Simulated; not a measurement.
# Sr3V2O8, r2SCAN +U: a self-consistent calculation at fixed positions

Program: an electronic-structure code (development build), plane waves with its own PAW datasets. The cell is strained, with displaced atoms. It was generated, and needn't be a real material.

## Input

Lengths are in Å, energies in eV and positions fractional. Keys for the starting density, mixing and convergence are left out.

```yaml
crystal:
  lattice:
    - [2.99635267, 1.58613717, 6.90294699]
    - [-2.87659523, 1.5917041, 6.85135875]
    - [0.06469983, -3.32192668, 6.91205131]
  atoms:
    - { symbol: Sr, position: [0.0033963, 0.99675146, 0.01641278] }
    - { symbol: Sr, position: [0.82206852, 0.81405522, 0.7790814] }
    - { symbol: Sr, position: [0.23508367, 0.20147914, 0.17339669] }
    - { symbol: V, position: [0.60283568, 0.5662, 0.60953235] }
    - { symbol: V, position: [0.39643961, 0.43444877, 0.39545673] }
    - { symbol: O, position: [0.67980168, 0.6698751, 0.67427275] }
    - { symbol: O, position: [0.31618157, 0.30750333, 0.33127274] }
    - { symbol: O, position: [0.73530053, 0.25400484, 0.71400151] }
    - { symbol: O, position: [0.72955003, 0.72463537, 0.24063659] }
    - { symbol: O, position: [0.22274986, 0.72574178, 0.7581788] }
    - { symbol: O, position: [0.26270218, 0.74868347, 0.28330938] }
    - { symbol: O, position: [0.76624902, 0.25438147, 0.29311859] }
    - { symbol: O, position: [0.27208535, 0.27464818, 0.76327878] }
kpoints:
  mp_grid: { grid: [4, 4, 4], shift: [0.0, 0.0, 0.5] }
magnetization:
  spin_polarized: false
scf:
  occupations: { method: fermi_dirac }
  lower_state_search: "off"
hamiltonian:
  pseudopotentials: { kind: paw }
  xc: r2scan
  hubbard:
    projectors: all-electron-ortho-atomic
    sites: [{ species: V, l: d, u_eff: 3.47 }]
basis:
  ecutwfc: 500
```

## Result

- Free energy: -21057.4305 eV per cell, -1619.8023 eV per atom (its zero depends on the PAW datasets)
- Energy extrapolated to zero smearing: -21057.4305 eV per cell
- Valence electrons: 104
- k-points at the start of the run: 32
- Spin: not polarised

Electrons near each atom are the smooth valence density's integral over a sphere (radii in Å: Sr 1.40, V 1.40, O 0.95). The spheres may overlap, only waves up to 11 Å⁻¹ are summed, and the values aren't ionic charges.

| Atom | Electrons |
|---|---|
| Sr 1 | 7.94 |
| Sr 2 | 7.97 |
| Sr 3 | 8.00 |
| V 4 | 15.02 |
| V 5 | 14.51 |
| O 6 | 5.72 |
| O 7 | 5.62 |
| O 8 | 5.96 |
| O 9 | 5.70 |
| O 10 | 5.67 |
| O 11 | 5.95 |
| O 12 | 5.66 |
| O 13 | 5.70 |

Eigenvalues of the Hubbard occupation matrices (for one spin):

- V 4 3d: 0.27 0.28 0.34 0.35 0.38
- V 5 3d: 0.27 0.28 0.34 0.35 0.38

Long-wave Fourier components of the smooth valence density, as its integral over the cell times exp(-iG·r), in electrons:

| h k l | d, Å | Re | Im |
|---|---|---|---|
| 1 1 1 | 6.888 | -1.29 | 1.29 |
| 1 0 0 | 4.902 | -11.4 | -0.87 |
| 0 1 0 | 4.875 | -14.8 | -0.47 |
| 0 0 1 | 4.793 | -12.9 | 0.47 |
| 1 0 1 | 4.573 | 5.13 | -2.23 |
| 0 1 1 | 4.513 | 9.68 | -1.16 |
| 1 1 0 | 4.411 | 9.68 | 2.87 |
| 2 1 1 | 3.620 | -15.3 | -1.90 |
| 1 1 2 | 3.584 | -16.1 | 1.01 |
| 1 2 1 | 3.569 | -12.0 | -0.87 |
| 2 2 2 | 3.444 | -22.3 | 1.12 |
| 2 1 2 | 3.232 | 19.5 | -1.89 |
| 1 2 2 | 3.182 | 18.7 | -2.74 |
| 2 2 1 | 3.140 | 19.9 | -5.09 |

This state isn't known to be the ground state.
